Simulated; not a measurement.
# NbRu, a composed functional: a self-consistent calculation at fixed positions

Program: an electronic-structure code (development build), plane waves with its own PAW datasets. The cell is a crystal's, with a point defect. It was generated, and needn't be a real material.

## Input

Lengths are in Å, energies in eV and positions fractional. Keys for the starting density, mixing and convergence are left out.

```yaml
crystal:
  lattice:
    - [3.084745, 0.008129, -0.00151]
    - [0.008129, 3.100799, 0.005216]
    - [-0.001686, 0.005822, 3.457621]
  atoms:
    - { symbol: Nb, position: [0.464197, 0.472084, 0.466302] }
    - { symbol: Ru, position: [0.953634, 0.010313, 0.032] }
kpoints:
  mp_grid: { grid: [4, 4, 4], shift: [0, 0, 0] }
magnetization:
  spin_polarized: false
scf:
  occupations: { method: fermi_dirac }
hamiltonian:
  pseudopotentials: { kind: paw }
  xc:
    exchange: pbe
    correlation: pbe
    exx: [{ coeff: 0.379, omega: 1.024 }, { coeff: 0.071 }]
basis:
  ecutwfc: 420
```

## Result

The hybrid ran on the mesh above. Its free energy and density were then corrected to a 6×6×5 mesh, by adding the change that a PBE run showed between the two meshes.

- Free energy: -10437.4944 eV per cell, -5218.7472 eV per atom (its zero depends on the PAW datasets)
- Valence electrons: 29
- k-points at the start of the run: 36
- Spin: not polarised

Electrons near each atom are the smooth valence density's integral over a sphere (radii in Å: Nb 1.40, Ru 1.40). The spheres may overlap, only waves up to 11 Å⁻¹ are summed, and the values aren't ionic charges.

| Atom | Electrons |
|---|---|
| Nb 1 | 11.39 |
| Ru 2 | 15.32 |

Long-wave Fourier components of the smooth valence density, as its integral over the cell times exp(-iG·r), in electrons:

| h k l | d, Å | Re | Im |
|---|---|---|---|
| 0 0 1 | 3.458 | 3.04 | -3.86 |
| 0 1 0 | 3.101 | 3.07 | -1.90 |
| 1 0 0 | 3.085 | 2.74 | 1.31 |
| 0 1 1 | 2.312 | 11.2 | -0.10 |
| 0 1 -1 | 2.305 | 11.7 | 0.80 |
| 1 0 -1 | 2.303 | 10.9 | 3.42 |
| 1 0 1 | 2.301 | 11.3 | 2.61 |
| 1 1 0 | 2.193 | 10.4 | 3.17 |
| 1 -1 0 | 2.181 | 10.4 | 2.51 |
| 1 1 1 | 1.853 | 2.38 | -1.68 |
| 1 1 -1 | 1.850 | 1.42 | 1.46 |
| 1 -1 -1 | 1.847 | 1.10 | 3.10 |
| 1 -1 1 | 1.842 | 1.84 | -0.04 |
| 0 0 2 | 1.729 | 6.35 | -0.58 |

This state isn't known to be the ground state.
